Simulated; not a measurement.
# Lu2Ni4, HSE06: a self-consistent calculation at fixed positions

Program: an electronic-structure code (development build), plane waves with its own PAW datasets. The cell is strained, with displaced atoms. It was generated, and needn't be a real material.

## Input

Lengths are in Å, energies in eV and positions fractional. Keys for the starting density, mixing and convergence are left out.

```yaml
crystal:
  lattice:
    - [-0.006478, 3.550463, 3.563012]
    - [3.563317, -0.00198, 3.558515]
    - [3.57562, 3.558269, -0.014284]
  atoms:
    - { symbol: Lu, position: [0.023665, 0.984177, 0.998723] }
    - { symbol: Lu, position: [0.263795, 0.229569, 0.270075] }
    - { symbol: Ni, position: [0.632059, 0.626126, 0.633419] }
    - { symbol: Ni, position: [0.157969, 0.622746, 0.614007] }
    - { symbol: Ni, position: [0.638487, 0.607554, 0.130025] }
    - { symbol: Ni, position: [0.613215, 0.128723, 0.622214] }
kpoints:
  mp_grid: { grid: [3, 3, 3], shift: [0, 0, 0] }
magnetization:
  spin_polarized: false
scf:
  occupations: { method: fermi_dirac }
hamiltonian:
  pseudopotentials: { kind: paw }
  xc: hse06
basis:
  ecutwfc: 420
```

## Result

The hybrid ran on the mesh above. Its free energy and density were then corrected to a 5×5×4 mesh, by adding the change that a PBE run showed between the two meshes.

- Free energy: -52817.2051 eV per cell, -8802.8675 eV per atom (its zero depends on the PAW datasets)
- Valence electrons: 122
- k-points at the start of the run: 14
- Spin: not polarised

Electrons near each atom are the smooth valence density's integral over a sphere (radii in Å: Lu 1.40, Ni 1.38). The spheres may overlap, only waves up to 11 Å⁻¹ are summed, and the values aren't ionic charges.

| Atom | Electrons |
|---|---|
| Lu 1 | 22.96 |
| Lu 2 | 22.97 |
| Ni 3 | 17.86 |
| Ni 4 | 17.87 |
| Ni 5 | 17.86 |
| Ni 6 | 17.87 |

Long-wave Fourier components of the smooth valence density, as its integral over the cell times exp(-iG·r), in electrons:

| h k l | d, Å | Re | Im |
|---|---|---|---|
| 0 0 1 | 4.130 | -5.10 | 1.46 |
| 1 0 0 | 4.118 | -5.66 | -2.50 |
| 0 1 0 | 4.111 | -0.89 | 2.47 |
| 1 1 1 | 4.108 | 0.29 | -3.21 |
| 0 1 1 | 3.573 | -0.85 | 2.01 |
| 1 1 0 | 3.568 | 1.68 | -1.98 |
| 1 0 1 | 3.555 | 3.90 | 1.23 |
| 1 0 -1 | 2.531 | 31.0 | 3.09 |
| 1 1 2 | 2.522 | 30.4 | -0.90 |
| 0 1 -1 | 2.522 | 30.2 | 3.89 |
| 1 -1 0 | 2.518 | 29.9 | -8.38 |
| 1 2 1 | 2.518 | 30.5 | 2.29 |
| 2 1 1 | 2.515 | 30.7 | 1.01 |
| 0 1 2 | 2.158 | 30.2 | 31.2 |

This state isn't known to be the ground state.
